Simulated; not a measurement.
# Ni2Rh2Cl2, PBE: a self-consistent calculation at fixed positions

Program: an electronic-structure code (development build), plane waves with its own PAW datasets. The cell is a known structure type with other elements put in, then strained and with its atoms displaced. It was generated, and needn't be a real material.

## Input

Lengths are in Å, energies in eV and positions fractional. Keys for the starting density, mixing and convergence are left out.

```yaml
crystal:
  lattice:
    - [3.668732, -0.019416, 0.005337]
    - [-0.019416, 3.691839, 0.012389]
    - [0.009258, 0.02149, 6.425988]
  atoms:
    - { symbol: Ni, position: [0.807503, 0.223269, 0.013211] }
    - { symbol: Ni, position: [0.254133, 0.746276, 0.944821] }
    - { symbol: Rh, position: [0.323709, 0.27347, 0.402676] }
    - { symbol: Rh, position: [0.756856, 0.758827, 0.658566] }
    - { symbol: Cl, position: [0.247461, 0.339347, 0.782587] }
    - { symbol: Cl, position: [0.725414, 0.738422, 0.175448] }
kpoints:
  mp_grid: { grid: [5, 5, 3], shift: [0.5, 0.5, 0.0] }
magnetization:
  spin_polarized: false
scf:
  occupations: { method: fermi_dirac }
  lower_state_search: "off"
hamiltonian:
  pseudopotentials: { kind: paw }
  xc: pbe
basis:
  ecutwfc: 420
```

## Result

- Free energy: -26638.7477 eV per cell, -4439.7913 eV per atom (its zero depends on the PAW datasets)
- Energy extrapolated to zero smearing: -26638.5988 eV per cell
- Valence electrons: 84
- k-points at the start of the run: 38
- Spin: not polarised

Electrons near each atom are the smooth valence density's integral over a sphere (radii in Å: Ni 1.38, Rh 1.40, Cl 1.28). The spheres may overlap, only waves up to 11 Å⁻¹ are summed, and the values aren't ionic charges.

| Atom | Electrons |
|---|---|
| Ni 1 | 18.16 |
| Ni 2 | 18.62 |
| Rh 3 | 15.92 |
| Rh 4 | 16.08 |
| Cl 5 | 6.93 |
| Cl 6 | 6.50 |

Long-wave Fourier components of the smooth valence density, as its integral over the cell times exp(-iG·r), in electrons:

| h k l | d, Å | Re | Im |
|---|---|---|---|
| 0 0 1 | 6.426 | 15.6 | 8.87 |
| 0 1 0 | 3.692 | -1.60 | 1.01 |
| 1 0 0 | 3.669 | -0.71 | 0.37 |
| 0 0 2 | 3.213 | 18.3 | 5.54 |
| 0 1 1 | 3.210 | -12.9 | 2.98 |
| 0 1 -1 | 3.192 | 17.9 | 3.98 |
| 1 0 1 | 3.190 | 5.73 | 6.20 |
| 1 0 -1 | 3.182 | 10.7 | -0.36 |
| 1 -1 0 | 2.616 | -0.20 | 6.00 |
| 1 1 0 | 2.588 | 3.15 | 4.63 |
| 0 1 2 | 2.432 | 11.3 | -11.2 |
| 1 -1 -1 | 2.425 | -29.3 | 10.1 |
| 1 -1 1 | 2.421 | -34.1 | 8.38 |
| 1 0 2 | 2.421 | 30.3 | -8.21 |

This state isn't known to be the ground state.
